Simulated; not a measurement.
# Ag4P4, r2SCAN: a self-consistent calculation at fixed positions

Program: an electronic-structure code (development build), plane waves with its own PAW datasets. The cell is a known structure type with other elements put in, then strained and with its atoms displaced. It was generated, and needn't be a real material.

## Input

Lengths are in Å, energies in eV and positions fractional. Keys for the starting density, mixing and convergence are left out.

```yaml
crystal:
  lattice:
    - [6.314119, -0.079887, -0.088971]
    - [-0.071028, 5.449673, 0.12049]
    - [-0.047719, 0.072684, 3.395314]
  atoms:
    - { symbol: Ag, position: [0.188244, 0.957912, 0.213127] }
    - { symbol: Ag, position: [0.809181, 0.978668, 0.773728] }
    - { symbol: Ag, position: [0.699988, 0.494912, 0.774913] }
    - { symbol: Ag, position: [0.299357, 0.474559, 0.298796] }
    - { symbol: P, position: [0.582752, 0.216162, 0.283595] }
    - { symbol: P, position: [0.394333, 0.830217, 0.734884] }
    - { symbol: P, position: [0.07117, 0.262224, 0.771407] }
    - { symbol: P, position: [0.930509, 0.673953, 0.289021] }
kpoints:
  mp_grid: { grid: [3, 4, 5], shift: [0.5, 0.0, 0.5] }
magnetization:
  spin_polarized: false
scf:
  occupations: { method: fermi_dirac }
  lower_state_search: "off"
hamiltonian:
  pseudopotentials: { kind: paw }
  xc: r2scan
basis:
  ecutwfc: 500
```

## Result

- Free energy: -33445.0692 eV per cell, -4180.6336 eV per atom (its zero depends on the PAW datasets)
- Energy extrapolated to zero smearing: -33445.0061 eV per cell
- Valence electrons: 96
- k-points at the start of the run: 31
- Spin: not polarised

Electrons near each atom are the smooth valence density's integral over a sphere (radii in Å: Ag 1.40, P 1.39). The spheres may overlap, only waves up to 11 Å⁻¹ are summed, and the values aren't ionic charges.

| Atom | Electrons |
|---|---|
| Ag 1 | 18.89 |
| Ag 2 | 18.56 |
| Ag 3 | 18.57 |
| Ag 4 | 18.50 |
| P 5 | 4.84 |
| P 6 | 4.88 |
| P 7 | 4.93 |
| P 8 | 4.98 |

Long-wave Fourier components of the smooth valence density, as its integral over the cell times exp(-iG·r), in electrons:

| h k l | d, Å | Re | Im |
|---|---|---|---|
| 1 0 0 | 6.311 | 2.77 | -0.41 |
| 0 1 0 | 5.445 | 0.05 | 2.59 |
| 1 -1 0 | 4.174 | 16.5 | -4.02 |
| 1 1 0 | 4.073 | 17.5 | 2.59 |
| 0 0 1 | 3.392 | 2.24 | 0.80 |
| 2 0 0 | 3.155 | -36.1 | -0.15 |
| 1 0 -1 | 3.022 | 45.6 | 4.36 |
| 1 0 1 | 2.954 | -39.8 | 4.01 |
| 0 1 1 | 2.936 | 6.43 | 2.19 |
| 0 1 -1 | 2.825 | 6.11 | 0.18 |
| 2 -1 0 | 2.760 | 4.71 | 2.10 |
| 0 2 0 | 2.722 | 39.9 | 13.1 |
| 2 1 0 | 2.701 | -0.23 | -1.84 |
| 1 -1 -1 | 2.701 | 4.86 | -7.90 |

This state isn't known to be the ground state.
